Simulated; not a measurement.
# Cu4Ga4Se8Pd, PBE: a self-consistent calculation at fixed positions

Program: an electronic-structure code (development build), plane waves with its own PAW datasets. The cell is a crystal's, with a point defect. It was generated, and needn't be a real material.

## Input

Lengths are in Å, energies in eV and positions fractional. Keys for the starting density, mixing and convergence are left out.

```yaml
crystal:
  lattice:
    - [-3.058115, 8.75191, 5.744338]
    - [5.628994, -0.134787, -0.042235]
    - [2.788541, 2.654865, -5.480486]
  atoms:
    - { symbol: Cu, position: [0.005872, 0.945755, 0.038836] }
    - { symbol: Cu, position: [0.476623, 0.939571, 0.518362] }
    - { symbol: Cu, position: [0.361664, 0.221917, 0.90119] }
    - { symbol: Cu, position: [0.895115, 0.261109, 0.4228] }
    - { symbol: Ga, position: [0.258647, 0.558066, 0.239233] }
    - { symbol: Ga, position: [0.740376, 0.521113, 0.765799] }
    - { symbol: Ga, position: [0.12374, 0.775892, 0.605751] }
    - { symbol: Ga, position: [0.618122, 0.694674, 0.117991] }
    - { symbol: Se, position: [0.177016, 0.358133, 0.940878] }
    - { symbol: Se, position: [0.691386, 0.385053, 0.481394] }
    - { symbol: Se, position: [0.323481, 0.116876, 0.597621] }
    - { symbol: Se, position: [0.796222, 0.14194, 0.02998] }
    - { symbol: Se, position: [0.44302, 0.8584, 0.186308] }
    - { symbol: Se, position: [0.943151, 0.870025, 0.741875] }
    - { symbol: Se, position: [0.08109, 0.61434, 0.336273] }
    - { symbol: Se, position: [0.566232, 0.657831, 0.807868] }
    - { symbol: Pd, position: [0.996963, 0.509918, 0.001559] }
kpoints:
  mp_grid: { grid: [2, 4, 3], shift: [0.0, 0.5, 0.0] }
magnetization:
  spin_polarized: false
scf:
  occupations: { method: fermi_dirac, width: 0.1049 }
  lower_state_search: "off"
hamiltonian:
  pseudopotentials: { kind: paw }
  xc: pbe
total_charge: 1
basis:
  ecutwfc: 420
```

## Result

- Free energy: -92369.2169 eV per cell, -5433.4833 eV per atom (its zero depends on the PAW datasets)
- Energy extrapolated to zero smearing: -92369.1166 eV per cell
- Valence electrons: 273
- k-points at the start of the run: 12
- Spin: not polarised

Electrons near each atom are the smooth valence density's integral over a sphere (radii in Å: Cu 1.40, Ga 1.40, Se 1.40, Pd 1.40). The spheres may overlap, only waves up to 11 Å⁻¹ are summed, and the values aren't ionic charges.

| Atom | Electrons |
|---|---|
| Cu 1 | 18.92 |
| Cu 2 | 18.68 |
| Cu 3 | 18.56 |
| Cu 4 | 18.34 |
| Ga 5 | 12.20 |
| Ga 6 | 12.42 |
| Ga 7 | 12.13 |
| Ga 8 | 12.27 |
| Se 9 | 15.11 |
| Se 10 | 15.08 |
| Se 11 | 15.08 |
| Se 12 | 15.13 |
| Se 13 | 15.27 |
| Se 14 | 15.59 |
| Se 15 | 15.47 |
| Se 16 | 15.46 |
| Pd 17 | 17.73 |

Long-wave Fourier components of the smooth valence density, as its integral over the cell times exp(-iG·r), in electrons:

| h k l | d, Å | Re | Im |
|---|---|---|---|
| 1 0 0 | 10.316 | 16.6 | -5.94 |
| 0 0 1 | 6.056 | 19.7 | 10.3 |
| 1 0 -1 | 5.521 | 23.3 | 3.83 |
| 2 0 0 | 5.158 | 28.0 | 9.99 |
| 1 -1 -1 | 5.038 | 4.34 | -21.8 |
| 0 1 0 | 4.984 | -4.55 | 7.28 |
| 1 -1 0 | 4.970 | -18.7 | -5.05 |
| 1 0 1 | 4.968 | 14.3 | -11.0 |
| 0 1 1 | 4.822 | -1.68 | 9.12 |
| 2 -1 -1 | 4.281 | -14.1 | -9.16 |
| 2 0 -1 | 4.183 | 12.3 | 4.31 |
| 1 1 0 | 4.124 | -12.4 | -16.3 |
| 2 -1 0 | 4.099 | -14.1 | -3.02 |
| 1 1 1 | 3.910 | -12.3 | 5.51 |

This state isn't known to be the ground state.
